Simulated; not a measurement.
# Cu2Ba2Te6Y2, a composed functional: a self-consistent calculation at fixed positions

Program: an electronic-structure code (development build), plane waves with its own PAW datasets. The cell is a slab in vacuum. It was generated, and needn't be a real material.

## Input

Lengths are in Å, energies in eV and positions fractional. Keys for the starting density, mixing and convergence are left out.

```yaml
crystal:
  lattice:
    - [4.595114, 0.0, 0.0]
    - [-2.13527, 7.383398, 0.0]
    - [0.0, 0.0, 26.14689478]
  atoms:
    - { symbol: Cu, position: [0.598273, 0.03504, 0.67172172] }
    - { symbol: Cu, position: [0.495581, 0.932462, 0.45241854] }
    - { symbol: Ba, position: [0.313012, 0.477952, 0.6749136] }
    - { symbol: Ba, position: [0.763428, 0.48968, 0.44386909] }
    - { symbol: Te, position: [0.664992, 0.27749, 0.3250864] }
    - { symbol: Te, position: [0.39166, 0.692356, 0.53950429] }
    - { symbol: Te, position: [0.391249, 0.713971, 0.37430858] }
    - { symbol: Te, position: [0.66854, 0.26662, 0.58628342] }
    - { symbol: "Y", position: [0.994266, 0.975435, 0.34449602] }
    - { symbol: "Y", position: [0.064172, 0.9683, 0.56146155] }
    - { symbol: Te, position: [0.943184, 0.842075, 0.66090434] }
    - { symbol: Te, position: [0.106973, 0.138567, 0.44689852] }
kpoints:
  mp_grid: { grid: [4, 3, 1], shift: [0.0, 0.0, 0.0] }
magnetization:
  spin_polarized: false
scf:
  occupations: { method: gaussian, width: 0.1593 }
  lower_state_search: "off"
hamiltonian:
  pseudopotentials: { kind: paw }
  xc: { exchange: r2scan, correlation: pbesol }
efield:
  axis: 3
  dipole_correction: true
basis:
  ecutwfc: 500
```

## Result

- Free energy: -74994.0299 eV per cell, -6249.5025 eV per atom (its zero depends on the PAW datasets)
- Energy extrapolated to zero smearing: -74994.0081 eV per cell
- Valence electrons: 176
- k-points at the start of the run: 7
- Spin: not polarised

Electrons near each atom are the smooth valence density's integral over a sphere (radii in Å: Cu 1.40, Ba 1.40, Te 1.40, Y 1.40). The spheres may overlap, only waves up to 11 Å⁻¹ are summed, and the values aren't ionic charges.

| Atom | Electrons |
|---|---|
| Cu 1 | 18.28 |
| Cu 2 | 18.33 |
| Ba 3 | 7.29 |
| Ba 4 | 7.35 |
| Te 5 | 14.11 |
| Te 6 | 14.20 |
| Te 7 | 14.27 |
| Te 8 | 14.15 |
| Y 9 | 8.69 |
| Y 10 | 8.75 |
| Te 11 | 14.29 |
| Te 12 | 14.24 |

Long-wave Fourier components of the smooth valence density, as its integral over the cell times exp(-iG·r), in electrons:

| h k l | d, Å | Re | Im |
|---|---|---|---|
| 0 0 1 | 26.147 | -128 | 6.41 |
| 0 0 2 | 13.073 | 27.4 | -1.60 |
| 0 0 3 | 8.716 | 38.8 | -11.8 |
| 0 1 0 | 7.383 | 41.4 | 5.04 |
| 0 1 1 | 7.106 | -35.6 | 1.90 |
| 0 1 -1 | 7.106 | -23.9 | -15.7 |
| 0 0 4 | 6.537 | -32.2 | 20.1 |
| 0 1 2 | 6.429 | 6.35 | 3.85 |
| 0 1 -2 | 6.429 | 4.54 | 13.7 |
| 0 1 3 | 5.634 | 19.9 | -16.5 |
| 0 1 -3 | 5.634 | 0.17 | 5.52 |
| 0 0 5 | 5.229 | -9.53 | -14.8 |
| 0 1 4 | 4.894 | -16.5 | 25.2 |
| 0 1 -4 | 4.894 | 5.22 | -25.9 |

This state isn't known to be the ground state.
